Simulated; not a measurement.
# F11Hf2VNa, a composed functional: a self-consistent calculation at fixed positions

Program: an electronic-structure code (development build), plane waves with its own PAW datasets. The cell is disordered. It was generated, and needn't be a real material.

## Input

Lengths are in Å, energies in eV and positions fractional. Keys for the starting density, mixing and convergence are left out.

```yaml
crystal:
  lattice:
    - [6.870137, 0.080038, 0.235655]
    - [0.442692, 6.830059, -0.640343]
    - [0.957824, 0.604983, 5.043808]
  atoms:
    - { symbol: F, position: [0.318006, 0.207058, 0.375574] }
    - { symbol: F, position: [0.044742, 0.156968, 0.484956] }
    - { symbol: Hf, position: [0.001227, 0.833275, 0.819124] }
    - { symbol: Hf, position: [0.531883, 0.73001, 0.667655] }
    - { symbol: V, position: [0.241769, 0.571872, 0.26037] }
    - { symbol: F, position: [0.500692, 0.365716, 0.479383] }
    - { symbol: F, position: [0.762674, 0.043136, 0.531742] }
    - { symbol: F, position: [0.663528, 0.686691, 0.132033] }
    - { symbol: F, position: [0.121907, 0.942579, 0.26106] }
    - { symbol: F, position: [0.6313, 0.031442, 0.940974] }
    - { symbol: F, position: [0.858495, 0.564738, 0.321226] }
    - { symbol: F, position: [0.815066, 0.298614, 0.411212] }
    - { symbol: Na, position: [0.835315, 0.354153, 0.903261] }
    - { symbol: F, position: [0.403118, 0.9479, 0.182501] }
    - { symbol: F, position: [0.2192, 0.201658, 0.039494] }
kpoints:
  mp_grid: { grid: [3, 3, 4], shift: [0.5, 0.5, 0.0] }
magnetization:
  spin_polarized: false
scf:
  occupations: { method: fermi_dirac }
  lower_state_search: "off"
hamiltonian:
  pseudopotentials: { kind: paw }
  xc: { exchange: r2scan, correlation: pbe }
basis:
  ecutwfc: 500
```

## Result

- Free energy: -44747.5802 eV per cell, -2983.1720 eV per atom (its zero depends on the PAW datasets)
- Energy extrapolated to zero smearing: -44747.3539 eV per cell
- Valence electrons: 151
- k-points at the start of the run: 19
- Spin: not polarised

Electrons near each atom are the smooth valence density's integral over a sphere (radii in Å: F 0.96, Hf 1.40, V 1.40, Na 1.40). The spheres may overlap, only waves up to 11 Å⁻¹ are summed, and the values aren't ionic charges.

| Atom | Electrons |
|---|---|
| F 1 | 6.50 |
| F 2 | 6.56 |
| Hf 3 | 23.19 |
| Hf 4 | 23.19 |
| V 5 | 11.23 |
| F 6 | 6.57 |
| F 7 | 6.59 |
| F 8 | 6.66 |
| F 9 | 6.59 |
| F 10 | 6.59 |
| F 11 | 6.64 |
| F 12 | 6.54 |
| Na 13 | 8.12 |
| F 14 | 6.54 |
| F 15 | 6.58 |

Long-wave Fourier components of the smooth valence density, as its integral over the cell times exp(-iG·r), in electrons:

| h k l | d, Å | Re | Im |
|---|---|---|---|
| 0 1 0 | 6.854 | 11.4 | 22.1 |
| 1 0 0 | 6.692 | 2.14 | 5.62 |
| 0 0 1 | 5.042 | -8.99 | 2.08 |
| 1 1 0 | 4.955 | 6.78 | -12.1 |
| 1 -1 0 | 4.637 | 13.1 | 2.30 |
| 1 0 1 | 4.529 | -9.58 | -2.16 |
| 0 1 1 | 4.104 | -16.3 | 21.1 |
| 0 1 -1 | 4.019 | 31.9 | -2.38 |
| 1 1 1 | 3.896 | -14.9 | 19.5 |
| 1 -1 1 | 3.671 | -15.4 | -5.01 |
| 1 0 -1 | 3.661 | 31.0 | -3.49 |
| 0 2 0 | 3.427 | -22.4 | 2.13 |
| 2 0 0 | 3.346 | 12.5 | -3.73 |
| 1 1 -1 | 3.257 | -6.07 | -5.46 |

This state isn't known to be the ground state.
